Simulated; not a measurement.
# Si2Os2Lu, PBE: a self-consistent calculation at fixed positions

Program: an electronic-structure code (development build), plane waves with its own PAW datasets. The cell is a known structure type with other elements put in, at an estimated volume. It was generated, and needn't be a real material.

## Input

Lengths are in Å, energies in eV and positions fractional. Keys for the starting density, mixing and convergence are left out.

```yaml
crystal:
  lattice:
    - [0.0, 4.131616, 0.0]
    - [4.131616, 0.0, 0.0]
    - [2.065808, 2.065808, -4.901376]
  atoms:
    - { symbol: Si, position: [0.375, 0.375, 0.25] }
    - { symbol: Si, position: [0.625, 0.625, 0.75] }
    - { symbol: Os, position: [0.75, 0.25, 0.5] }
    - { symbol: Os, position: [0.25, 0.75, 0.5] }
    - { symbol: Lu, position: [0.0, 0.0, 0.0] }
kpoints:
  mp_grid: { grid: [5, 5, 4], shift: [0.5, 0.5, 0.5] }
magnetization:
  spin_polarized: false
scf:
  occupations: { method: cold, width: 0.2631 }
  lower_state_search: "off"
hamiltonian:
  pseudopotentials: { kind: paw }
  xc: pbe
basis:
  ecutwfc: 420
```

## Result

- Free energy: -38776.4197 eV per cell, -7755.2839 eV per atom (its zero depends on the PAW datasets)
- Energy extrapolated to zero smearing: -38776.4209 eV per cell
- Valence electrons: 65
- k-points at the start of the run: 30
- Spin: not polarised

Electrons near each atom are the smooth valence density's integral over a sphere (radii in Å: Si 1.40, Os 1.40, Lu 1.40). The spheres may overlap, only waves up to 11 Å⁻¹ are summed, and the values aren't ionic charges.

| Atom | Electrons |
|---|---|
| Si 1 | 4.10 |
| Si 2 | 4.10 |
| Os 3 | 15.13 |
| Os 4 | 15.13 |
| Lu 5 | 22.80 |

Long-wave Fourier components of the smooth valence density, as its integral over the cell times exp(-iG·r), in electrons:

| h k l | d, Å | Re | Im |
|---|---|---|---|
| 0 0 1 | 4.901 | -4.51 | 0.00 |
| 0 1 0 | 3.807 | 16.8 | 0.00 |
| 0 1 1 | 3.807 | 16.8 | 0.00 |
| 1 0 0 | 3.807 | 16.8 | 0.00 |
| 1 0 1 | 3.807 | 16.8 | 0.00 |
| 1 1 1 | 2.921 | 1.18 | 0.00 |
| 1 -1 0 | 2.921 | 1.17 | 0.00 |
| 0 1 2 | 2.563 | 16.4 | 0.00 |
| 0 1 -1 | 2.563 | 16.4 | 0.00 |
| 1 0 2 | 2.563 | 16.4 | 0.00 |
| 1 0 -1 | 2.563 | 16.4 | 0.00 |
| 1 1 0 | 2.510 | 29.9 | 0.00 |
| 1 1 2 | 2.510 | 29.9 | 0.00 |
| 1 -1 1 | 2.510 | 29.9 | 0.00 |

This state isn't known to be the ground state.
